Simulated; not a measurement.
# BeTe, a composed functional: a self-consistent calculation at fixed positions

Program: an electronic-structure code (development build), plane waves with its own PAW datasets. The cell is a known structure type with other elements put in, at an estimated volume. It was generated, and needn't be a real material.

## Input

Lengths are in Å, energies in eV and positions fractional. Keys for the starting density, mixing and convergence are left out.

```yaml
crystal:
  lattice:
    - [0.0, 2.713547, 2.713547]
    - [2.713547, 0.0, 2.713547]
    - [2.713547, 2.713547, 0.0]
  atoms:
    - { symbol: Be, position: [0.0, 0.0, 0.0] }
    - { symbol: Te, position: [0.25, 0.25, 0.25] }
kpoints:
  mp_grid: { grid: [6, 6, 6], shift: [0.0, 0.0, 0.0] }
magnetization:
  spin_polarized: false
scf:
  occupations: { method: fermi_dirac }
  lower_state_search: "off"
hamiltonian:
  pseudopotentials: { kind: paw }
  xc: { exchange: r2scan, correlation: pbesol }
basis:
  ecutwfc: 500
```

## Result

- Free energy: -7099.1492 eV per cell, -3549.5746 eV per atom (its zero depends on the PAW datasets)
- Energy extrapolated to zero smearing: -7099.1492 eV per cell
- Valence electrons: 18
- k-points at the start of the run: 16
- Spin: not polarised

Electrons near each atom are the smooth valence density's integral over a sphere (radii in Å: Be 1.31, Te 1.40). The spheres may overlap, only waves up to 11 Å⁻¹ are summed, and the values aren't ionic charges.

| Atom | Electrons |
|---|---|
| Be 1 | 2.20 |
| Te 2 | 14.43 |

Long-wave Fourier components of the smooth valence density, as its integral over the cell times exp(-iG·r), in electrons:

| h k l | d, Å | Re | Im |
|---|---|---|---|
| 0 0 1 | 3.133 | 0.66 | -9.80 |
| 0 1 0 | 3.133 | 0.66 | -9.80 |
| 1 0 0 | 3.133 | 0.66 | -9.80 |
| 1 1 1 | 3.133 | 0.66 | 9.80 |
| 0 1 1 | 2.713 | -8.17 | 0.00 |
| 1 0 1 | 2.713 | -8.17 | 0.00 |
| 1 1 0 | 2.713 | -8.17 | 0.00 |
| 0 1 -1 | 1.919 | 5.63 | 0.00 |
| 1 0 -1 | 1.919 | 5.63 | 0.00 |
| 1 1 2 | 1.919 | 5.63 | 0.00 |
| 1 2 1 | 1.919 | 5.63 | 0.00 |
| 1 -1 0 | 1.919 | 5.63 | 0.00 |
| 2 1 1 | 1.919 | 5.63 | 0.00 |
| 0 1 2 | 1.636 | -0.12 | 4.36 |

This state isn't known to be the ground state.
